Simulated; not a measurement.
# Sc2Au2Si2, a composed functional: a self-consistent calculation at fixed positions

Program: an electronic-structure code (development build), plane waves with its own PAW datasets. The cell matches entry 1510292 of the Crystallography Open Database, at 1.002 times its volume per atom.

## Input

Lengths are in Å, energies in eV and positions fractional. Keys for the starting density, mixing and convergence are left out.

```yaml
crystal:
  lattice:
    - [4.215204, 0.0, 0.0]
    - [-2.107602, 3.650475, 0.0]
    - [0.0, 0.0, 6.808175]
  atoms:
    - { symbol: Sc, position: [0.0, 0.0, 0.5] }
    - { symbol: Au, position: [0.6667, 0.3333, 0.2158] }
    - { symbol: Au, position: [0.6666, 0.3333, 0.7842] }
    - { symbol: Sc, position: [0.0, 0.0, 0.0] }
    - { symbol: Si, position: [0.3333, 0.6667, 0.297] }
    - { symbol: Si, position: [0.3334, 0.6667, 0.703] }
kpoints:
  mp_grid: { grid: [5, 5, 3], shift: [0.0, 0.0, 0.0] }
magnetization:
  spin_polarized: false
scf:
  occupations: { method: fermi_dirac }
  lower_state_search: "off"
hamiltonian:
  pseudopotentials: { kind: paw }
  xc: { exchange: { b88: 0.77, rpw86: 0.23 }, correlation: pbesol }
basis:
  ecutwfc: 420
```

## Result

- Free energy: -32016.1278 eV per cell, -5336.0213 eV per atom (its zero depends on the PAW datasets)
- Energy extrapolated to zero smearing: -32016.1028 eV per cell
- Valence electrons: 68
- k-points at the start of the run: 24
- Spin: not polarised

Electrons near each atom are the smooth valence density's integral over a sphere (radii in Å: Sc 1.40, Au 1.40, Si 1.40). The spheres may overlap, only waves up to 11 Å⁻¹ are summed, and the values aren't ionic charges.

| Atom | Electrons |
|---|---|
| Sc 1 | 9.64 |
| Au 2 | 18.15 |
| Au 3 | 18.15 |
| Sc 4 | 9.59 |
| Si 5 | 3.59 |
| Si 6 | 3.59 |

Long-wave Fourier components of the smooth valence density, as its integral over the cell times exp(-iG·r), in electrons:

| h k l | d, Å | Re | Im |
|---|---|---|---|
| 0 0 1 | 6.808 | 5.47 | 0.00 |
| 0 1 0 | 3.651 | -0.60 | -20.6 |
| 1 0 0 | 3.651 | -0.61 | 20.6 |
| 1 -1 0 | 3.651 | -0.61 | -20.6 |
| 0 0 2 | 3.404 | -12.0 | 0.00 |
| 0 1 1 | 3.217 | -2.26 | -5.28 |
| 0 1 -1 | 3.217 | -2.26 | -5.28 |
| 1 0 1 | 3.217 | -2.26 | 5.27 |
| 1 0 -1 | 3.217 | -2.27 | 5.29 |
| 1 -1 1 | 3.217 | -2.26 | -5.27 |
| 1 -1 -1 | 3.217 | -2.27 | -5.29 |
| 0 1 2 | 2.490 | 19.7 | 14.3 |
| 0 1 -2 | 2.490 | 19.7 | 14.3 |
| 1 0 2 | 2.490 | 19.7 | -14.3 |

This state isn't known to be the ground state.
